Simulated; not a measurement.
# HfCo, r2SCAN +U: a self-consistent calculation at fixed positions

Program: an electronic-structure code (development build), plane waves with its own PAW datasets. The cell is a known structure type with other elements put in, at an estimated volume. It was generated, and needn't be a real material.

## Input

Lengths are in Å, energies in eV and positions fractional. Keys for the starting density, mixing and convergence are left out.

```yaml
crystal:
  lattice:
    - [0.0, 2.341144, 2.341144]
    - [2.341144, 0.0, 2.341144]
    - [2.341144, 2.341144, 0.0]
  atoms:
    - { symbol: Hf, position: [0.0, 0.0, 0.0] }
    - { symbol: Co, position: [0.5, 0.5, 0.5] }
kpoints:
  mp_grid: { grid: [7, 7, 7], shift: [0.0, 0.0, 0.0] }
magnetization:
  spin_polarized: false
scf:
  occupations: { method: fermi_dirac, width: 0.0126 }
  lower_state_search: "off"
hamiltonian:
  pseudopotentials: { kind: paw }
  xc: r2scan
  hubbard:
    projectors: all-electron-ortho-atomic
    sites: [{ species: Co, l: d, u_eff: 2.72 }]
basis:
  ecutwfc: 500
```

## Result

- Free energy: -20861.1212 eV per cell, -10430.5606 eV per atom (its zero depends on the PAW datasets)
- Energy extrapolated to zero smearing: -20861.1206 eV per cell
- Valence electrons: 43
- k-points at the start of the run: 20
- Spin: not polarised

Electrons near each atom are the smooth valence density's integral over a sphere (radii in Å: Hf 1.40, Co 1.39). The spheres may overlap, only waves up to 11 Å⁻¹ are summed, and the values aren't ionic charges.

| Atom | Electrons |
|---|---|
| Hf 1 | 24.65 |
| Co 2 | 17.88 |

Eigenvalues of the Hubbard occupation matrices (for one spin):

- Co 2 3d: 0.78 0.78 0.78 0.87 0.87

Long-wave Fourier components of the smooth valence density, as the integral over the cell of the density times exp(-iG·r), in electrons:

| h k l | d, Å | Re | Im |
|---|---|---|---|
| 0 0 1 | 2.703 | 4.17 | 0.00 |
| 0 1 0 | 2.703 | 4.17 | 0.00 |
| 1 0 0 | 2.703 | 4.17 | 0.00 |
| 1 1 1 | 2.703 | 4.17 | 0.00 |
| 0 1 1 | 2.341 | 25.3 | 0.00 |
| 1 0 1 | 2.341 | 25.3 | 0.00 |
| 1 1 0 | 2.341 | 25.3 | 0.00 |
| 1 2 1 | 1.655 | 17.3 | 0.00 |
| 2 1 1 | 1.655 | 17.3 | 0.00 |
| 0 1 -1 | 1.655 | 17.3 | 0.00 |
| 1 0 -1 | 1.655 | 17.3 | 0.00 |
| 1 1 2 | 1.655 | 17.3 | 0.00 |
| 1 -1 0 | 1.655 | 17.3 | 0.00 |
| 0 1 2 | 1.412 | 0.34 | 0.00 |

This state isn't known to be the ground state. Spin polarisation was switched off, and a magnetic state may lie much lower.
